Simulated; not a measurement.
# Si2DyAl2, PBE: a self-consistent calculation at fixed positions

Program: an electronic-structure code (development build), plane waves with its own PAW datasets. The cell is strained, with displaced atoms. It was generated, and needn't be a real material.

## Input

Lengths are in Å, energies in eV and positions fractional. Keys for the starting density, mixing and convergence are left out.

```yaml
crystal:
  lattice:
    - [4.205034, 0.031147, 0.063401]
    - [-2.075543, 3.609946, -0.044804]
    - [0.099518, -0.02375, 6.765332]
  atoms:
    - { symbol: Si, position: [0.34578, 0.674923, 0.256343] }
    - { symbol: Si, position: [0.640954, 0.38384, 0.709448] }
    - { symbol: Dy, position: [0.972165, 0.047093, 0.025599] }
    - { symbol: Al, position: [0.318671, 0.678795, 0.677755] }
    - { symbol: Al, position: [0.678903, 0.308909, 0.30629] }
kpoints:
  mp_grid: { grid: [5, 5, 3], shift: [0.5, 0.5, 0.0] }
magnetization:
  spin_polarized: false
scf:
  occupations: { method: fermi_dirac }
  lower_state_search: "off"
hamiltonian:
  pseudopotentials: { kind: paw }
  xc: pbe
basis:
  ecutwfc: 420
```

## Result

- Free energy: -12949.2052 eV per cell, -2589.8410 eV per atom (its zero depends on the PAW datasets)
- Energy extrapolated to zero smearing: -12948.8141 eV per cell
- Valence electrons: 34
- k-points at the start of the run: 38
- Spin: not polarised

Electrons near each atom are the smooth valence density's integral over a sphere (radii in Å: Si 1.40, Dy 1.40, Al 1.40). The spheres may overlap, only waves up to 11 Å⁻¹ are summed, and the values aren't ionic charges.

| Atom | Electrons |
|---|---|
| Si 1 | 3.55 |
| Si 2 | 3.45 |
| Dy 3 | 18.00 |
| Al 4 | 2.19 |
| Al 5 | 2.29 |

Long-wave Fourier components of the smooth valence density, as its integral over the cell times exp(-iG·r), in electrons:

| h k l | d, Å | Re | Im |
|---|---|---|---|
| 0 0 1 | 6.763 | 15.0 | -3.07 |
| 1 0 0 | 3.660 | 11.2 | 2.43 |
| 0 1 0 | 3.625 | 10.8 | -3.83 |
| 1 -1 0 | 3.613 | 10.6 | 6.33 |
| 0 0 2 | 3.381 | 9.11 | -5.15 |
| 1 0 1 | 3.249 | 12.8 | -0.05 |
| 1 -1 1 | 3.226 | 14.7 | 5.00 |
| 0 1 -1 | 3.205 | 12.6 | -1.23 |
| 1 0 -1 | 3.189 | 13.8 | 4.25 |
| 0 1 1 | 3.185 | 13.2 | -6.11 |
| 1 -1 -1 | 3.148 | 9.26 | 7.36 |
| 1 0 2 | 2.512 | 11.7 | -1.39 |
| 1 -1 2 | 2.506 | 11.2 | 1.55 |
| 0 1 -2 | 2.482 | 11.6 | -0.06 |

This state isn't known to be the ground state.
